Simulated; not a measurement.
# Ge4Co2Tb4, PBE: a self-consistent calculation at fixed positions

Program: an electronic-structure code (development build), plane waves with its own PAW datasets. The cell is a known structure type with other elements put in, at an estimated volume. It was generated, and needn't be a real material.

## Input

Lengths are in Å, energies in eV and positions fractional. Keys for the starting density, mixing and convergence are left out.

```yaml
crystal:
  lattice:
    - [0.0, 4.26581694, 0.0]
    - [5.38182814, -2.13290898, 0.0]
    - [-0.54026522, 2.13290898, -8.94233824]
  atoms:
    - { symbol: Ge, position: [0.1442, 0.2288, 0.9404] }
    - { symbol: Ge, position: [0.8558, 0.7712, 0.0596] }
    - { symbol: Co, position: [0.7728, 0.4146, 0.869], spin: 3.0 }
    - { symbol: Co, position: [0.2272, 0.5854, 0.131], spin: 3.0 }
    - { symbol: Tb, position: [0.3138, 0.242, 0.6144], spin: 6.0 }
    - { symbol: Tb, position: [0.6862, 0.758, 0.3856], spin: 6.0 }
    - { symbol: Tb, position: [0.5027, 0.8313, 0.8259], spin: 6.0 }
    - { symbol: Tb, position: [0.4973, 0.1687, 0.1741], spin: 6.0 }
    - { symbol: Ge, position: [0.0056, 0.639, 0.6278] }
    - { symbol: Ge, position: [0.9944, 0.361, 0.3722] }
kpoints:
  mp_grid: { grid: [5, 4, 2], shift: [0.0, 0.0, 0.5] }
magnetization:
  spin_polarized: true
scf:
  occupations: { method: fermi_dirac, width: 0.013 }
hamiltonian:
  pseudopotentials: { kind: paw }
  xc: pbe
basis:
  ecutwfc: 420
```

## Result

- Free energy: -67214.0519 eV per cell, -6721.4052 eV per atom (its zero depends on the PAW datasets)
- Energy extrapolated to zero smearing: -67214.0481 eV per cell
- Valence electrons: 166
- k-points at the start of the run: 20 (the crystal's symmetry wasn't imposed)
- Spin: collinear
- Total spin moment of the cell: about 22.9 μB

Electrons near each atom are the smooth valence density's integral over a sphere (radii in Å: Ge 1.40, Co 1.39, Tb 1.40). The spheres may overlap, only waves up to 11 Å⁻¹ are summed, and the values aren't ionic charges. The spin moments are the program's own, from other spheres that don't overlap.

| Atom | Electrons | Spin moment, μB |
|---|---|---|
| Ge 1 | 13.18 | -0.01 |
| Ge 2 | 13.18 | -0.01 |
| Co 3 | 16.68 | -0.59 |
| Co 4 | 16.68 | -0.59 |
| Tb 5 | 16.76 | 5.90 |
| Tb 6 | 16.76 | 5.90 |
| Tb 7 | 16.78 | 5.89 |
| Tb 8 | 16.78 | 5.89 |
| Ge 9 | 13.11 | -0.02 |
| Ge 10 | 13.11 | -0.02 |

Long-wave Fourier components of the smooth valence density, as its integral over the cell times exp(-iG·r), in electrons:

| h k l | d, Å | Re | Im |
|---|---|---|---|
| 0 0 1 | 8.942 | 18.2 | 0.00 |
| 0 1 0 | 5.372 | -22.0 | 0.00 |
| 0 1 -1 | 4.733 | -1.47 | 0.00 |
| 0 1 1 | 4.487 | 4.78 | 0.00 |
| 0 0 2 | 4.471 | 0.77 | 0.00 |
| 1 -1 1 | 3.889 | 1.66 | 0.00 |
| 1 0 0 | 3.889 | 1.67 | 0.00 |
| 1 -1 0 | 3.853 | -1.88 | 0.00 |
| 1 0 1 | 3.853 | -1.88 | 0.00 |
| 0 1 -2 | 3.543 | -3.32 | 0.00 |
| 0 1 2 | 3.339 | -1.70 | 0.00 |
| 1 -1 2 | 3.336 | -5.87 | 0.00 |
| 1 0 -1 | 3.336 | -5.87 | 0.00 |
| 1 0 2 | 3.268 | -17.5 | 0.00 |

A later search on this cell and these settings reached a state 1.5 meV per atom lower, so the state above isn't the ground state. An open f shell has many self-consistent states, and a run often ends in a higher one.
